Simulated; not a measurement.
# PSi, PBE: a self-consistent calculation at fixed positions

Program: an electronic-structure code (development build), plane waves with its own PAW datasets. The cell is a known structure type with other elements put in, then strained and with its atoms displaced. It was generated, and needn't be a real material.

## Input

Lengths are in Å, energies in eV and positions fractional. Keys for the starting density, mixing and convergence are left out.

```yaml
crystal:
  lattice:
    - [0.039544, 2.580267, 2.553999]
    - [2.574478, 0.005693, 2.58785]
    - [2.567909, 2.60755, 0.012261]
  atoms:
    - { symbol: P, position: [0.087848, 0.002008, 0.972478] }
    - { symbol: Si, position: [0.508347, 0.443083, 0.518387] }
kpoints:
  mp_grid: { grid: [6, 6, 6], shift: [0.0, 0.0, 0.0] }
magnetization:
  spin_polarized: false
scf:
  occupations: { method: fermi_dirac }
  lower_state_search: "off"
hamiltonian:
  pseudopotentials: { kind: paw }
  xc: pbe
basis:
  ecutwfc: 420
```

## Result

- Free energy: -1391.2567 eV per cell, -695.6284 eV per atom (its zero depends on the PAW datasets)
- Energy extrapolated to zero smearing: -1391.2431 eV per cell
- Valence electrons: 9
- k-points at the start of the run: 112
- Spin: not polarised

Electrons near each atom are the smooth valence density's integral over a sphere (radii in Å: P 1.39, Si 1.40). The spheres may overlap, only waves up to 11 Å⁻¹ are summed, and the values aren't ionic charges.

| Atom | Electrons |
|---|---|
| P 1 | 4.64 |
| Si 2 | 3.32 |

Long-wave Fourier components of the smooth valence density, as its integral over the cell times exp(-iG·r), in electrons:

| h k l | d, Å | Re | Im |
|---|---|---|---|
| 1 1 1 | 2.989 | 0.63 | -0.89 |
| 0 1 0 | 2.980 | 0.82 | -0.40 |
| 0 0 1 | 2.969 | 0.73 | 0.43 |
| 1 0 0 | 2.928 | 0.47 | -0.85 |
| 1 0 1 | 2.591 | 1.71 | -0.55 |
| 1 1 0 | 2.564 | 1.49 | -0.47 |
| 0 1 1 | 2.551 | 1.66 | 0.32 |
| 0 1 -1 | 1.830 | -0.04 | -0.06 |
| 1 2 1 | 1.825 | -0.06 | -0.08 |
| 2 1 1 | 1.815 | -0.09 | -0.04 |
| 1 -1 0 | 1.806 | -0.04 | 0.01 |
| 1 0 -1 | 1.792 | -0.12 | -0.01 |
| 1 0 2 | 1.565 | 0.03 | 0.09 |
| 2 1 2 | 1.563 | 0.01 | 0.03 |

This state isn't known to be the ground state.
